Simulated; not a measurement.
# Ga4Ca, a composed functional: a self-consistent calculation at fixed positions

Program: an electronic-structure code (development build), plane waves with its own PAW datasets. The cell is a known structure type with other elements put in, at an estimated volume, with no exact symmetry. It was generated, and needn't be a real material.

## Input

Lengths are in Å, energies in eV and positions fractional. Keys for the starting density, mixing and convergence are left out.

```yaml
crystal:
  lattice:
    - [-0.10347054, 4.41006177, 0.06653679]
    - [4.35591306, -0.10347054, 0.04158803]
    - [2.07112168, 2.06514137, -5.72401217]
  atoms:
    - { symbol: Ga, position: [0.412284, 0.442209, 0.197714] }
    - { symbol: Ga, position: [0.726322, 0.640294, 0.738238] }
    - { symbol: Ca, position: [0.921355, 0.02239, 0.018334] }
    - { symbol: Ga, position: [0.753488, 0.259283, 0.490259] }
    - { symbol: Ga, position: [0.298882, 0.651177, 0.466819] }
kpoints:
  mp_grid: { grid: [4, 5, 3], shift: [0.0, 0.0, 0.0] }
magnetization:
  spin_polarized: false
scf:
  occupations: { method: gaussian, width: 0.0227 }
  lower_state_search: "off"
hamiltonian:
  pseudopotentials: { kind: paw }
  xc:
    exchange: { pbe: { weight: 1.0, kappa: 1.223, mu: 0.141 } }
    correlation: lda
basis:
  ecutwfc: 420
```

## Result

- Free energy: -16947.4908 eV per cell, -3389.4982 eV per atom (its zero depends on the PAW datasets)
- Energy extrapolated to zero smearing: -16947.4906 eV per cell
- Valence electrons: 62
- k-points at the start of the run: 31
- Spin: not polarised

Electrons near each atom are the smooth valence density's integral over a sphere (radii in Å: Ga 1.40, Ca 1.40). The spheres may overlap, only waves up to 11 Å⁻¹ are summed, and the values aren't ionic charges.

| Atom | Electrons |
|---|---|
| Ga 1 | 12.29 |
| Ga 2 | 12.08 |
| Ca 3 | 8.42 |
| Ga 4 | 12.03 |
| Ga 5 | 12.26 |

Long-wave Fourier components of the smooth valence density, as its integral over the cell times exp(-iG·r), in electrons:

| h k l | d, Å | Re | Im |
|---|---|---|---|
| 0 0 1 | 5.775 | -11.9 | -3.47 |
| 1 0 0 | 4.159 | -7.41 | 8.79 |
| 0 1 0 | 4.100 | -16.4 | 1.46 |
| 1 0 1 | 4.074 | -10.5 | 6.95 |
| 0 1 1 | 4.045 | 0.05 | 2.46 |
| 1 -1 0 | 3.172 | 6.89 | 7.61 |
| 1 1 1 | 3.025 | 4.16 | -11.6 |
| 1 0 -1 | 2.945 | 19.2 | -6.08 |
| 0 1 -1 | 2.913 | 17.7 | -3.22 |
| 0 0 2 | 2.888 | 6.30 | -3.34 |
| 1 0 2 | 2.855 | 11.0 | 1.24 |
| 0 1 2 | 2.855 | 9.16 | -4.71 |
| 1 -1 -1 | 2.789 | 12.4 | -3.03 |
| 1 -1 1 | 2.771 | 27.9 | -2.10 |

This state isn't known to be the ground state.
